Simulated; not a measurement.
# Ir4Pr2, BLYP: a self-consistent calculation at fixed positions

Program: an electronic-structure code (development build), plane waves with its own PAW datasets. The cell is a known structure type with other elements put in, at an estimated volume. It was generated, and needn't be a real material.

## Input

Lengths are in Å, energies in eV and positions fractional. Keys for the starting density, mixing and convergence are left out.

```yaml
crystal:
  lattice:
    - [0.0, 3.930603, 3.930603]
    - [3.930603, 0.0, 3.930603]
    - [3.930603, 3.930603, 0.0]
  atoms:
    - { symbol: Ir, position: [0.625, 0.625, 0.625] }
    - { symbol: Ir, position: [0.125, 0.625, 0.625] }
    - { symbol: Ir, position: [0.625, 0.625, 0.125] }
    - { symbol: Ir, position: [0.625, 0.125, 0.625] }
    - { symbol: Pr, position: [0.0, 0.0, 0.0] }
    - { symbol: Pr, position: [0.25, 0.25, 0.25] }
kpoints:
  mp_grid: { grid: [4, 4, 4], shift: [0.0, 0.0, 0.0] }
magnetization:
  spin_polarized: false
scf:
  occupations: { method: fermi_dirac }
  lower_state_search: "off"
hamiltonian:
  pseudopotentials: { kind: paw }
  xc: blyp
basis:
  ecutwfc: 420
```

## Result

- Free energy: -61755.3817 eV per cell, -10292.5636 eV per atom (its zero depends on the PAW datasets)
- Energy extrapolated to zero smearing: -61754.9867 eV per cell
- Valence electrons: 94
- k-points at the start of the run: 8
- Spin: not polarised

Electrons near each atom are the smooth valence density's integral over a sphere (radii in Å: Ir 1.40, Pr 1.40). The spheres may overlap, only waves up to 11 Å⁻¹ are summed, and the values aren't ionic charges.

| Atom | Electrons |
|---|---|
| Ir 1 | 15.93 |
| Ir 2 | 15.93 |
| Ir 3 | 15.93 |
| Ir 4 | 15.93 |
| Pr 5 | 10.46 |
| Pr 6 | 10.46 |

Long-wave Fourier components of the smooth valence density, as its integral over the cell times exp(-iG·r), in electrons:

| h k l | d, Å | Re | Im |
|---|---|---|---|
| 1 1 1 | 4.539 | -10.2 | -10.2 |
| 0 0 1 | 4.539 | -10.2 | 10.2 |
| 0 1 0 | 4.539 | -10.2 | 10.2 |
| 1 0 0 | 4.539 | -10.2 | 10.2 |
| 0 1 -1 | 2.779 | 9.77 | 0.00 |
| 1 0 -1 | 2.779 | 9.77 | 0.00 |
| 1 1 2 | 2.779 | 9.77 | 0.00 |
| 1 2 1 | 2.779 | 9.77 | 0.00 |
| 1 -1 0 | 2.779 | 9.77 | 0.00 |
| 2 1 1 | 2.779 | 9.77 | 0.00 |
| 0 2 1 | 2.370 | 14.4 | 14.4 |
| 1 2 2 | 2.370 | 14.4 | -14.4 |
| 1 -1 1 | 2.370 | 14.4 | -14.4 |
| 1 -1 -1 | 2.370 | 14.4 | 14.4 |

This state isn't known to be the ground state.
